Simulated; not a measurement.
# ScPd3, a composed functional: a self-consistent calculation at fixed positions

Program: an electronic-structure code (development build), plane waves with its own PAW datasets. The cell is a crystal's, with a point defect. It was generated, and needn't be a real material.

## Input

Lengths are in Å, energies in eV and positions fractional. Keys for the starting density, mixing and convergence are left out.

```yaml
crystal:
  lattice:
    - [3.8989, 0.034133, -0.021171]
    - [0.034133, 3.904305, 0.035163]
    - [-0.021171, 0.035163, 3.83354]
  atoms:
    - { symbol: Sc, position: [0.019104, 0.956717, 0.02785] }
    - { symbol: Pd, position: [0.023863, 0.526315, 0.564812], spin: 1.0 }
    - { symbol: Pd, position: [0.46129, 0.94573, 0.49364], spin: 1.0 }
    - { symbol: Pd, position: [0.456338, 0.528926, 0.961348], spin: 1.0 }
kpoints:
  mp_grid: { grid: [3, 3, 3], shift: [0, 0, 0] }
magnetization:
  spin_polarized: true
scf:
  occupations: { method: cold, width: 0.0389 }
  lower_state_search: full
hamiltonian:
  pseudopotentials: { kind: paw }
  xc: { exchange: pbesol, correlation: pbesol, exx: { coeff: 0.338 } }
basis:
  ecutwfc: 420
```

## Result

The hybrid ran on the mesh above. Its free energy and density were then corrected to a 5×5×5 mesh, by adding the change that a PBEsol run showed between the two meshes.

- Free energy: -22926.5125 eV per cell, -5731.6281 eV per atom (its zero depends on the PAW datasets)
- Valence electrons: 65
- Spin: collinear
- Total spin moment of the cell: about 0.3 μB

Electrons near each atom are the smooth valence density's integral over a sphere (radii in Å: Sc 1.40, Pd 1.40). The spheres may overlap, only waves up to 11 Å⁻¹ are summed, and the values aren't ionic charges. The spin moments are the program's own, from other spheres that don't overlap.

| Atom | Electrons | Spin moment, μB |
|---|---|---|
| Sc 1 | 9.95 | 0.05 |
| Pd 2 | 17.91 | 0.03 |
| Pd 3 | 17.81 | 0.02 |
| Pd 4 | 17.92 | 0.04 |

Long-wave Fourier components of the smooth valence density, as its integral over the cell times exp(-iG·r), in electrons:

| h k l | d, Å | Re | Im |
|---|---|---|---|
| 0 1 0 | 3.903 | -6.93 | 11.5 |
| 1 0 0 | 3.898 | -5.55 | -10.1 |
| 0 0 1 | 3.833 | -5.62 | 6.85 |
| 1 1 0 | 2.783 | -2.87 | -0.74 |
| 0 1 1 | 2.760 | -6.08 | -10.0 |
| 1 0 -1 | 2.748 | -4.92 | -0.67 |
| 1 -1 0 | 2.734 | -6.58 | 3.36 |
| 1 0 1 | 2.718 | -2.68 | 1.71 |
| 0 1 -1 | 2.710 | -4.48 | 6.32 |
| 1 1 1 | 2.257 | 26.6 | 2.09 |
| 1 -1 -1 | 2.248 | 29.6 | 3.26 |
| 1 1 -1 | 2.247 | 29.2 | 5.51 |
| 1 -1 1 | 2.204 | 26.7 | -0.67 |
| 0 2 0 | 1.952 | 22.2 | 1.62 |

This state isn't known to be the ground state.
